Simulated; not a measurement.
# Ba2Ti2O6, r2SCAN +U: a self-consistent calculation at fixed positions

Program: an electronic-structure code (development build), plane waves with its own PAW datasets. The cell matches entry 2100862 of the Crystallography Open Database, at 1.009 times its volume per atom.

## Input

Lengths are in Å, energies in eV and positions fractional. Keys for the starting density, mixing and convergence are left out.

```yaml
crystal:
  lattice:
    - [4.01857208, 0.0, 4.01857208]
    - [0.0, 4.01857208, 0.0]
    - [4.01857208, 0.0, -4.01857208]
  atoms:
    - { symbol: Ba, position: [0.0, 0.5, 0.5] }
    - { symbol: Ba, position: [0.5, 0.5, 0.0] }
    - { symbol: Ti, position: [0.0, 0.0, 0.0] }
    - { symbol: Ti, position: [0.5, 0.0, 0.5] }
    - { symbol: O, position: [0.25, 0.0, 0.25] }
    - { symbol: O, position: [0.75, 0.0, 0.75] }
    - { symbol: O, position: [0.0, 0.5, 0.0] }
    - { symbol: O, position: [0.5, 0.5, 0.5] }
    - { symbol: O, position: [0.25, 0.0, 0.75] }
    - { symbol: O, position: [0.75, 0.0, 0.25] }
kpoints:
  mp_grid: { grid: [3, 5, 3], shift: [0.0, 0.5, 0.0] }
magnetization:
  spin_polarized: true
scf:
  occupations: { method: fermi_dirac }
hamiltonian:
  pseudopotentials: { kind: paw }
  xc: r2scan
  hubbard:
    projectors: all-electron-ortho-atomic
    sites: [{ species: Ti, l: d, u_eff: 4.66 }]
total_charge: 1
basis:
  ecutwfc: 500
```

## Result

- Free energy: -20369.6469 eV per cell, -2036.9647 eV per atom (its zero depends on the PAW datasets)
- Energy extrapolated to zero smearing: -20369.5741 eV per cell
- Valence electrons: 79
- k-points at the start of the run: 9
- Spin: collinear
- Total spin moment of the cell: about 0.8 μB

Electrons near each atom are the smooth valence density's integral over a sphere (radii in Å: Ba 1.40, Ti 1.40, O 0.95). The spheres may overlap, only waves up to 11 Å⁻¹ are summed, and the values aren't ionic charges. The spin moments are the program's own, from other spheres that don't overlap.

| Atom | Electrons | Spin moment, μB |
|---|---|---|
| Ba 1 | 7.39 | 0.00 |
| Ba 2 | 7.39 | 0.00 |
| Ti 3 | 11.36 | -0.05 |
| Ti 4 | 11.36 | -0.05 |
| O 5 | 5.70 | 0.15 |
| O 6 | 5.70 | 0.15 |
| O 7 | 5.70 | 0.16 |
| O 8 | 5.70 | 0.16 |
| O 9 | 5.70 | 0.15 |
| O 10 | 5.70 | 0.15 |

Long-wave Fourier components of the smooth valence density, as its integral over the cell times exp(-iG·r), in electrons:

| h k l | d, Å | Re | Im |
|---|---|---|---|
| 0 1 0 | 4.019 | 16.8 | 0.00 |
| 1 0 1 | 4.019 | 16.8 | 0.00 |
| 1 0 -1 | 4.019 | 16.8 | 0.00 |
| 0 0 2 | 2.842 | 10.9 | 0.00 |
| 1 1 1 | 2.842 | 10.9 | 0.00 |
| 1 1 -1 | 2.842 | 10.9 | 0.00 |
| 1 -1 1 | 2.842 | 10.9 | 0.00 |
| 1 -1 -1 | 2.842 | 10.9 | 0.00 |
| 2 0 0 | 2.842 | 10.9 | 0.00 |
| 0 1 2 | 2.320 | -14.4 | 0.00 |
| 0 1 -2 | 2.320 | -14.4 | 0.00 |
| 2 1 0 | 2.320 | -14.4 | 0.00 |
| 2 -1 0 | 2.320 | -14.4 | 0.00 |
| 0 2 0 | 2.009 | 29.8 | 0.00 |

This state isn't known to be the ground state.
